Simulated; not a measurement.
# N2W6, LDA +U: a self-consistent calculation at fixed positions

Program: an electronic-structure code (development build), plane waves with its own PAW datasets. The cell is a known structure type with other elements put in, at an estimated volume. It was generated, and needn't be a real material.

## Input

Lengths are in Å, energies in eV and positions fractional. Keys for the starting density, mixing and convergence are left out.

```yaml
crystal:
  lattice:
    - [5.99030804, 0.0, 0.0]
    - [-2.99515353, 5.18776174, 0.0]
    - [0.0, 0.0, 5.83206141]
  atoms:
    - { symbol: "N", position: [0.0, 0.0, 0.0] }
    - { symbol: "N", position: [0.0, 0.0, 0.5] }
    - { symbol: W, position: [0.26, 0.0, 0.25] }
    - { symbol: W, position: [0.26, 0.26, 0.75] }
    - { symbol: W, position: [0.0, 0.26, 0.25] }
    - { symbol: W, position: [0.74, 0.0, 0.75] }
    - { symbol: W, position: [0.74, 0.74, 0.25] }
    - { symbol: W, position: [0.0, 0.74, 0.75] }
kpoints:
  mp_grid: { grid: [4, 4, 3], shift: [0.0, 0.0, 0.5] }
magnetization:
  spin_polarized: false
scf:
  occupations: { method: fermi_dirac }
hamiltonian:
  pseudopotentials: { kind: paw }
  xc: lda
  hubbard:
    projectors: all-electron-ortho-atomic
    sites: [{ species: W, l: d, u_eff: 3.52 }]
basis:
  ecutwfc: 420
```

## Result

- Free energy: -61483.8949 eV per cell, -7685.4869 eV per atom (its zero depends on the PAW datasets)
- Energy extrapolated to zero smearing: -61483.7249 eV per cell
- Valence electrons: 94
- k-points at the start of the run: 8
- Spin: not polarised

Electrons near each atom are the smooth valence density's integral over a sphere (radii in Å: N 1.02, W 1.40). The spheres may overlap, only waves up to 11 Å⁻¹ are summed, and the values aren't ionic charges.

| Atom | Electrons |
|---|---|
| N 1 | 5.14 |
| N 2 | 5.14 |
| W 3 | 12.24 |
| W 4 | 12.24 |
| W 5 | 12.24 |
| W 6 | 12.24 |
| W 7 | 12.24 |
| W 8 | 12.24 |

Eigenvalues of the Hubbard occupation matrices (for one spin):

- W 3 5d: 0.32 0.41 0.53 0.56 0.57
- W 4 5d: 0.32 0.41 0.53 0.56 0.57
- W 5 5d: 0.32 0.41 0.53 0.56 0.57
- W 6 5d: 0.32 0.41 0.53 0.56 0.57
- W 7 5d: 0.32 0.41 0.53 0.56 0.57
- W 8 5d: 0.32 0.41 0.53 0.56 0.57

Long-wave Fourier components of the smooth valence density, as its integral over the cell times exp(-iG·r), in electrons:

| h k l | d, Å | Re | Im |
|---|---|---|---|
| 1 0 0 | 5.188 | 27.9 | 0.00 |
| 1 -1 0 | 5.188 | 27.9 | 0.00 |
| 0 1 0 | 5.188 | 27.9 | 0.00 |
| 2 -1 0 | 2.995 | -9.29 | 0.00 |
| 1 1 0 | 2.995 | -9.29 | 0.00 |
| 1 -2 0 | 2.995 | -9.29 | 0.00 |
| 0 0 2 | 2.916 | -35.7 | 0.00 |
| 2 -1 1 | 2.664 | 25.9 | 0.00 |
| 2 -1 -1 | 2.664 | -25.9 | 0.00 |
| 1 1 1 | 2.664 | -25.9 | 0.00 |
| 1 1 -1 | 2.664 | 25.9 | 0.00 |
| 1 -2 1 | 2.664 | -25.9 | 0.00 |
| 1 -2 -1 | 2.664 | 25.9 | 0.00 |
| 2 0 0 | 2.594 | -6.61 | 0.00 |

This state isn't known to be the ground state.
